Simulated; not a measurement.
# Ge4Cu2Fe4, a composed functional: a self-consistent calculation at fixed positions

Program: an electronic-structure code (development build), plane waves with its own PAW datasets. The cell matches entry 1540756 of the Crystallography Open Database, at 1.020 times its volume per atom.

## Input

Lengths are in Å, energies in eV and positions fractional. Keys for the starting density, mixing and convergence are left out.

```yaml
crystal:
  lattice:
    - [5.011449, 0.0, 0.0]
    - [0.0, 3.996676, 0.0]
    - [0.0, 0.0, 6.822537]
  atoms:
    - { symbol: Ge, position: [0.25, 0.5, 0.803] }
    - { symbol: Ge, position: [0.75, 0.5, 0.197] }
    - { symbol: Cu, position: [0.0, 0.0, 0.0] }
    - { symbol: Cu, position: [0.5, 0.0, 0.0] }
    - { symbol: Fe, position: [0.25, 0.5, 0.154] }
    - { symbol: Fe, position: [0.75, 0.5, 0.846] }
    - { symbol: Fe, position: [0.0, 0.5, 0.5] }
    - { symbol: Fe, position: [0.5, 0.5, 0.5] }
    - { symbol: Ge, position: [0.25, 0.0, 0.374] }
    - { symbol: Ge, position: [0.75, 0.0, 0.626] }
kpoints:
  mp_grid: { grid: [4, 5, 3], shift: [0.5, 0.5, 0.5] }
magnetization:
  spin_polarized: false
scf:
  occupations: { method: fermi_dirac }
  lower_state_search: "off"
hamiltonian:
  pseudopotentials: { kind: paw }
  xc: { exchange: r2scan, correlation: pbe }
basis:
  ecutwfc: 500
```

## Result

- Free energy: -48409.6292 eV per cell, -4840.9629 eV per atom (its zero depends on the PAW datasets)
- Energy extrapolated to zero smearing: -48409.4756 eV per cell
- Valence electrons: 158
- k-points at the start of the run: 12
- Spin: not polarised

Electrons near each atom are the smooth valence density's integral over a sphere (radii in Å: Ge 1.40, Cu 1.40, Fe 1.40). The spheres may overlap, only waves up to 11 Å⁻¹ are summed, and the values aren't ionic charges.

| Atom | Electrons |
|---|---|
| Ge 1 | 13.21 |
| Ge 2 | 13.21 |
| Cu 3 | 18.75 |
| Cu 4 | 18.75 |
| Fe 5 | 16.05 |
| Fe 6 | 16.05 |
| Fe 7 | 16.15 |
| Fe 8 | 16.15 |
| Ge 9 | 13.09 |
| Ge 10 | 13.09 |

Long-wave Fourier components of the smooth valence density, as its integral over the cell times exp(-iG·r), in electrons:

| h k l | d, Å | Re | Im |
|---|---|---|---|
| 0 0 1 | 6.822 | 13.3 | 0.00 |
| 1 0 1 | 4.039 | -16.6 | 0.00 |
| 1 0 -1 | 4.039 | 16.6 | 0.00 |
| 0 1 0 | 3.997 | -20.2 | 0.00 |
| 0 1 1 | 3.449 | 20.2 | 0.00 |
| 0 1 -1 | 3.449 | 20.2 | 0.00 |
| 0 0 2 | 3.411 | 30.1 | 0.00 |
| 1 1 1 | 2.841 | -12.7 | 0.00 |
| 1 1 -1 | 2.841 | 12.7 | 0.00 |
| 1 -1 1 | 2.841 | -12.7 | 0.00 |
| 1 -1 -1 | 2.841 | 12.7 | 0.00 |
| 1 0 2 | 2.820 | 9.32 | 0.00 |
| 1 0 -2 | 2.820 | -9.32 | 0.00 |
| 0 1 2 | 2.595 | 27.4 | 0.00 |

This state isn't known to be the ground state.
